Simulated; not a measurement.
# Cu4S2O10, PBE: a self-consistent calculation at fixed positions

Program: an electronic-structure code (development build), plane waves with its own PAW datasets. The cell matches entry 9009694 of the Crystallography Open Database, at 1.027 times its volume per atom.

## Input

Lengths are in Å, energies in eV and positions fractional. Keys for the starting density, mixing and convergence are left out.

```yaml
crystal:
  lattice:
    - [4.72706709, 3.18786947, 0.0]
    - [4.72706709, -3.18786947, 0.0]
    - [4.12311238, 0.0, -6.51205202]
  atoms:
    - { symbol: Cu, position: [0.5, 0.0, 0.0], spin: 1.0 }
    - { symbol: Cu, position: [0.0, 0.5, 0.0], spin: 1.0 }
    - { symbol: Cu, position: [0.0721, 0.0721, 0.7818], spin: 1.0 }
    - { symbol: Cu, position: [0.9279, 0.9279, 0.2182], spin: 1.0 }
    - { symbol: S, position: [0.6024, 0.6024, 0.6843] }
    - { symbol: S, position: [0.3976, 0.3976, 0.3157] }
    - { symbol: O, position: [0.7038, 0.7038, 0.7768] }
    - { symbol: O, position: [0.2962, 0.2962, 0.2232] }
    - { symbol: O, position: [0.2947, 0.2947, 0.5407] }
    - { symbol: O, position: [0.7053, 0.7053, 0.4593] }
    - { symbol: O, position: [0.1514, 0.1514, 0.9783] }
    - { symbol: O, position: [0.8486, 0.8486, 0.0217] }
    - { symbol: O, position: [0.6822, 0.301, 0.7502] }
    - { symbol: O, position: [0.699, 0.3178, 0.2498] }
    - { symbol: O, position: [0.3178, 0.699, 0.2498] }
    - { symbol: O, position: [0.301, 0.6822, 0.7502] }
kpoints:
  mp_grid: { grid: [4, 4, 3], shift: [0.5, 0.5, 0.0] }
magnetization:
  spin_polarized: true
scf:
  occupations: { method: fermi_dirac, width: 0.0594 }
hamiltonian:
  pseudopotentials: { kind: paw }
  xc: pbe
basis:
  ecutwfc: 420
```

## Result

- Free energy: -33968.7309 eV per cell, -2123.0457 eV per atom (its zero depends on the PAW datasets)
- Energy extrapolated to zero smearing: -33968.7215 eV per cell
- Valence electrons: 148
- k-points at the start of the run: 24 (the crystal's symmetry wasn't imposed)
- Spin: collinear
- Total spin moment of the cell: about 0.0 μB

Electrons near each atom are the smooth valence density's integral over a sphere (radii in Å: Cu 1.40, S 1.32, O 0.95). The spheres may overlap, only waves up to 11 Å⁻¹ are summed, and the values aren't ionic charges. The spin moments are the program's own, from other spheres that don't overlap.

| Atom | Electrons | Spin moment, μB |
|---|---|---|
| Cu 1 | 18.81 | 0.46 |
| Cu 2 | 18.81 | -0.46 |
| Cu 3 | 18.81 | 0.53 |
| Cu 4 | 18.81 | -0.53 |
| S 5 | 10.00 | 0.00 |
| S 6 | 10.00 | 0.00 |
| O 7 | 5.92 | 0.00 |
| O 8 | 5.92 | 0.00 |
| O 9 | 5.98 | 0.02 |
| O 10 | 5.98 | -0.02 |
| O 11 | 5.68 | -0.05 |
| O 12 | 5.68 | 0.05 |
| O 13 | 5.92 | 0.05 |
| O 14 | 5.92 | -0.05 |
| O 15 | 5.92 | 0.02 |
| O 16 | 5.92 | -0.02 |

Long-wave Fourier components of the smooth valence density, as its integral over the cell times exp(-iG·r), in electrons:

| h k l | d, Å | Re | Im |
|---|---|---|---|
| 0 0 1 | 6.512 | 40.6 | 0.00 |
| 0 1 0 | 4.983 | 16.1 | 0.01 |
| 1 0 0 | 4.983 | 16.1 | -0.01 |
| 0 1 1 | 4.806 | 21.1 | 0.00 |
| 1 0 1 | 4.806 | 21.1 | 0.00 |
| 1 1 1 | 4.707 | 9.66 | 0.00 |
| 1 1 0 | 3.994 | -10.6 | 0.00 |
| 1 1 2 | 3.658 | -59.6 | 0.00 |
| 0 1 -1 | 3.442 | 10.2 | 0.01 |
| 1 0 -1 | 3.442 | 10.2 | -0.01 |
| 0 1 2 | 3.271 | -7.58 | -0.01 |
| 1 0 2 | 3.271 | -7.58 | 0.01 |
| 0 0 2 | 3.256 | -11.4 | 0.00 |
| 1 -1 0 | 3.188 | 19.1 | 0.00 |

This state isn't known to be the ground state.
